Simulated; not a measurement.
# Nb2P2S2, PBE: a self-consistent calculation at fixed positions

Program: an electronic-structure code (development build), plane waves with its own PAW datasets. The cell is strained, with displaced atoms. It was generated, and needn't be a real material.

## Input

Lengths are in Å, energies in eV and positions fractional. Keys for the starting density, mixing and convergence are left out.

```yaml
crystal:
  lattice:
    - [-0.031283, 0.028746, 4.779655]
    - [3.486695, 0.031396, -0.022762]
    - [1.813233, 5.939777, -2.365071]
  atoms:
    - { symbol: Nb, position: [0.671771, 0.924356, 0.235818] }
    - { symbol: Nb, position: [0.372361, 0.084504, 0.769854] }
    - { symbol: P, position: [0.227382, 0.548348, 0.014616] }
    - { symbol: P, position: [0.771259, 0.492227, 0.008352] }
    - { symbol: S, position: [0.212083, 0.792807, 0.40125] }
    - { symbol: S, position: [0.793539, 0.143036, 0.558256] }
kpoints:
  mp_grid: { grid: [4, 5, 3], shift: [0.0, 0.5, 0.5] }
magnetization:
  spin_polarized: false
scf:
  occupations: { method: fermi_dirac }
  lower_state_search: "off"
hamiltonian:
  pseudopotentials: { kind: paw }
  xc: pbe
basis:
  ecutwfc: 420
```

## Result

- Free energy: -12423.5349 eV per cell, -2070.5892 eV per atom (its zero depends on the PAW datasets)
- Energy extrapolated to zero smearing: -12423.4915 eV per cell
- Valence electrons: 48
- k-points at the start of the run: 31
- Spin: not polarised

Electrons near each atom are the smooth valence density's integral over a sphere (radii in Å: Nb 1.40, P 1.39, S 1.32). The spheres may overlap, only waves up to 11 Å⁻¹ are summed, and the values aren't ionic charges.

| Atom | Electrons |
|---|---|
| Nb 1 | 11.69 |
| Nb 2 | 11.37 |
| P 3 | 4.89 |
| P 4 | 5.13 |
| S 5 | 5.39 |
| S 6 | 5.44 |

Long-wave Fourier components of the smooth valence density, as its integral over the cell times exp(-iG·r), in electrons:

| h k l | d, Å | Re | Im |
|---|---|---|---|
| 0 0 1 | 5.937 | 1.48 | -1.70 |
| 1 0 0 | 4.452 | -8.04 | 1.53 |
| 1 0 -1 | 4.415 | -13.3 | 1.73 |
| 0 1 1 | 3.361 | 4.56 | 0.49 |
| 0 1 0 | 3.329 | 11.7 | 0.74 |
| 1 0 1 | 3.067 | 6.74 | -2.01 |
| 1 0 -2 | 3.030 | 2.40 | 0.47 |
| 0 0 2 | 2.969 | -6.74 | 0.72 |
| 1 -1 -1 | 2.834 | -9.33 | -0.57 |
| 1 1 0 | 2.799 | -6.55 | 2.67 |
| 0 1 2 | 2.640 | -12.8 | 0.34 |
| 0 1 -1 | 2.593 | -9.66 | 0.00 |
| 1 -1 -2 | 2.565 | -5.03 | 1.53 |
| 1 1 1 | 2.553 | 0.32 | -1.82 |

This state isn't known to be the ground state.
